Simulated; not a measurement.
# Tl2S4In2, r2SCAN: a self-consistent calculation at fixed positions

Program: an electronic-structure code (development build), plane waves with its own PAW datasets. The cell is strained, with displaced atoms. It was generated, and needn't be a real material.

## Input

Lengths are in Å, energies in eV and positions fractional. Keys for the starting density, mixing and convergence are left out.

```yaml
crystal:
  lattice:
    - [3.86219, -0.002024, 0.000792]
    - [-1.932848, 3.346322, 0.001745]
    - [0.0031, 0.009673, 15.10269]
  atoms:
    - { symbol: Tl, position: [0.325197, 0.675479, 0.506007] }
    - { symbol: S, position: [0.942412, 0.963404, 0.334162] }
    - { symbol: S, position: [0.96327, 0.96226, 0.668288] }
    - { symbol: S, position: [0.300534, 0.653834, 0.167133] }
    - { symbol: S, position: [0.321188, 0.673369, 0.831563] }
    - { symbol: Tl, position: [0.031145, 0.996284, 0.004132] }
    - { symbol: In, position: [0.70748, 0.352206, 0.255525] }
    - { symbol: In, position: [0.681056, 0.374459, 0.739209] }
kpoints:
  mp_grid: { grid: [5, 5, 2], shift: [0.0, 0.0, 0.5] }
magnetization:
  spin_polarized: false
scf:
  occupations: { method: fermi_dirac }
  lower_state_search: "off"
hamiltonian:
  pseudopotentials: { kind: paw }
  xc: r2scan
basis:
  ecutwfc: 500
```

## Result

- Free energy: -37768.0126 eV per cell, -4721.0016 eV per atom (its zero depends on the PAW datasets)
- Energy extrapolated to zero smearing: -37768.0120 eV per cell
- Valence electrons: 76
- k-points at the start of the run: 25
- Spin: not polarised

Electrons near each atom are the smooth valence density's integral over a sphere (radii in Å: Tl 1.40, S 1.32, In 1.40). The spheres may overlap, only waves up to 11 Å⁻¹ are summed, and the values aren't ionic charges.

| Atom | Electrons |
|---|---|
| Tl 1 | 11.14 |
| S 2 | 5.46 |
| S 3 | 5.53 |
| S 4 | 5.40 |
| S 5 | 5.35 |
| Tl 6 | 11.13 |
| In 7 | 11.58 |
| In 8 | 11.61 |

Long-wave Fourier components of the smooth valence density, as the integral over the cell of the density times exp(-iG·r), in electrons:

| h k l | d, Å | Re | Im |
|---|---|---|---|
| 0 0 1 | 15.103 | -1.31 | 0.19 |
| 0 0 2 | 7.551 | -11.1 | -2.14 |
| 0 0 3 | 5.034 | 3.09 | 0.19 |
| 0 0 4 | 3.776 | 26.9 | -0.96 |
| 1 -1 0 | 3.346 | -2.36 | -4.09 |
| 0 1 0 | 3.345 | -3.51 | 1.64 |
| 1 0 0 | 3.343 | 2.19 | 2.93 |
| 1 -1 -1 | 3.267 | 5.98 | -6.58 |
| 0 1 1 | 3.267 | 5.69 | -4.94 |
| 1 -1 1 | 3.267 | 8.50 | -2.92 |
| 0 1 -1 | 3.265 | 8.09 | -3.21 |
| 1 0 1 | 3.265 | 7.94 | -1.01 |
| 1 0 -1 | 3.264 | 6.19 | 2.51 |
| 0 1 2 | 3.060 | 12.6 | 15.5 |

This state isn't known to be the ground state.
